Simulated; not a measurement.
# O2YCr, B3LYP: a self-consistent calculation at fixed positions

Program: an electronic-structure code (development build), plane waves with its own PAW datasets. The cell is a known structure type with other elements put in, then strained and with its atoms displaced. It was generated, and needn't be a real material.

## Input

Lengths are in Å, energies in eV and positions fractional. Keys for the starting density, mixing and convergence are left out.

```yaml
crystal:
  lattice:
    - [3.185192, 0.102339, 0.042412]
    - [-1.503967, 2.567614, -0.118128]
    - [0.011241, -1.931429, 5.480274]
  atoms:
    - { symbol: O, position: [0.250535, 0.443307, 0.679376] }
    - { symbol: O, position: [0.695636, 0.466903, 0.27184] }
    - { symbol: "Y", position: [0.022961, 0.944332, 0.984371] }
    - { symbol: Cr, position: [0.516833, 0.976119, 0.482784], spin: 3.0 }
kpoints:
  mp_grid: { grid: [4, 5, 2], shift: [0, 0, 0] }
magnetization:
  spin_polarized: true
scf:
  occupations: { method: fermi_dirac }
hamiltonian:
  pseudopotentials: { kind: paw }
  xc: b3lyp
basis:
  ecutwfc: 420
```

## Result

The hybrid ran on the mesh above. Its free energy and density were then corrected to a 6×7×4 mesh, by adding the change that a BLYP run showed between the two meshes.

- Free energy: -8385.2871 eV per cell, -2096.3218 eV per atom (its zero depends on the PAW datasets)
- Valence electrons: 37
- k-points at the start of the run: 22
- Spin: collinear
- Total spin moment of the cell: about 3.1 μB

Electrons near each atom are the smooth valence density's integral over a sphere (radii in Å: O 0.95, Y 1.40, Cr 1.40). The spheres may overlap, only waves up to 11 Å⁻¹ are summed, and the values aren't ionic charges. The spin moments are the program's own, from other spheres that don't overlap.

| Atom | Electrons | Spin moment, μB |
|---|---|---|
| O 1 | 5.81 | 0.05 |
| O 2 | 5.83 | 0.05 |
| Y 3 | 9.27 | -0.16 |
| Cr 4 | 13.80 | 2.87 |

Long-wave Fourier components of the smooth valence density, as its integral over the cell times exp(-iG·r), in electrons:

| h k l | d, Å | Re | Im |
|---|---|---|---|
| 0 0 1 | 5.403 | -6.78 | -0.97 |
| 1 0 0 | 2.753 | -5.51 | -0.01 |
| 0 0 2 | 2.702 | 6.48 | 0.69 |
| 1 0 -1 | 2.657 | 5.50 | -3.08 |
| 0 1 -1 | 2.606 | -2.57 | 0.95 |
| 1 -1 0 | 2.578 | -2.47 | -0.13 |
| 1 -1 1 | 2.554 | 4.25 | -3.23 |
| 0 1 0 | 2.433 | 4.37 | 0.45 |
| 1 0 1 | 2.290 | 18.1 | 2.14 |
| 0 1 -2 | 2.270 | 17.5 | -0.12 |
| 1 -1 -1 | 2.151 | 15.1 | -5.92 |
| 1 0 -2 | 2.132 | 0.76 | 0.57 |
| 1 -1 2 | 2.110 | -1.98 | -0.23 |
| 0 1 1 | 1.964 | -2.05 | 0.39 |

This state isn't known to be the ground state. A hybrid can settle in a wrong state on a partly filled d or f shell, so these values are doubtful.
